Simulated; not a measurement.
# Ag2SnLi, PBE: a self-consistent calculation at fixed positions

Program: an electronic-structure code (development build), plane waves with its own PAW datasets. The cell is disordered. It was generated, and needn't be a real material.

## Input

Lengths are in Å, energies in eV and positions fractional. Keys for the starting density, mixing and convergence are left out.

```yaml
crystal:
  lattice:
    - [3.918838, -0.761007, 0.679654]
    - [-0.767496, 4.160466, -0.410079]
    - [0.408814, 0.39848, 4.805026]
  atoms:
    - { symbol: Ag, position: [0.910917, 0.320317, 0.490722] }
    - { symbol: Ag, position: [0.687043, 0.468556, 0.039731] }
    - { symbol: Sn, position: [0.208576, 0.949045, 0.682925] }
    - { symbol: Li, position: [0.312074, 0.844709, 0.15794] }
kpoints:
  mp_grid: { grid: [5, 5, 4], shift: [0.0, 0.0, 0.0] }
magnetization:
  spin_polarized: false
scf:
  occupations: { method: fermi_dirac }
  lower_state_search: "off"
hamiltonian:
  pseudopotentials: { kind: paw }
  xc: pbe
basis:
  ecutwfc: 420
```

## Result

- Free energy: -21409.1140 eV per cell, -5352.2785 eV per atom (its zero depends on the PAW datasets)
- Energy extrapolated to zero smearing: -21409.0887 eV per cell
- Valence electrons: 55
- k-points at the start of the run: 51
- Spin: not polarised

Electrons near each atom are the smooth valence density's integral over a sphere (radii in Å: Ag 1.40, Sn 1.40, Li 1.40). The spheres may overlap, only waves up to 11 Å⁻¹ are summed, and the values aren't ionic charges.

| Atom | Electrons |
|---|---|
| Ag 1 | 18.25 |
| Ag 2 | 18.14 |
| Sn 3 | 12.42 |
| Li 4 | 3.16 |

Long-wave Fourier components of the smooth valence density, as the integral over the cell of the density times exp(-iG·r), in electrons:

| h k l | d, Å | Re | Im |
|---|---|---|---|
| 0 0 1 | 4.696 | -3.64 | 3.11 |
| 0 1 0 | 3.933 | -10.2 | -11.3 |
| 1 0 0 | 3.645 | 8.25 | 9.63 |
| 1 -1 0 | 3.388 | -11.3 | -15.4 |
| 1 0 1 | 3.285 | -7.97 | 10.6 |
| 0 1 1 | 3.113 | -11.8 | 18.8 |
| 1 -1 1 | 2.997 | 16.6 | -14.6 |
| 0 1 -1 | 2.926 | -6.75 | -0.71 |
| 1 0 -1 | 2.595 | -22.5 | 3.31 |
| 1 -1 -1 | 2.552 | 6.87 | -14.7 |
| 0 0 2 | 2.348 | 14.2 | -9.83 |
| 1 1 0 | 2.278 | 10.8 | -24.3 |
| 1 0 2 | 2.232 | 2.09 | 19.3 |
| 1 1 1 | 2.218 | 4.10 | 3.95 |

This state isn't known to be the ground state.
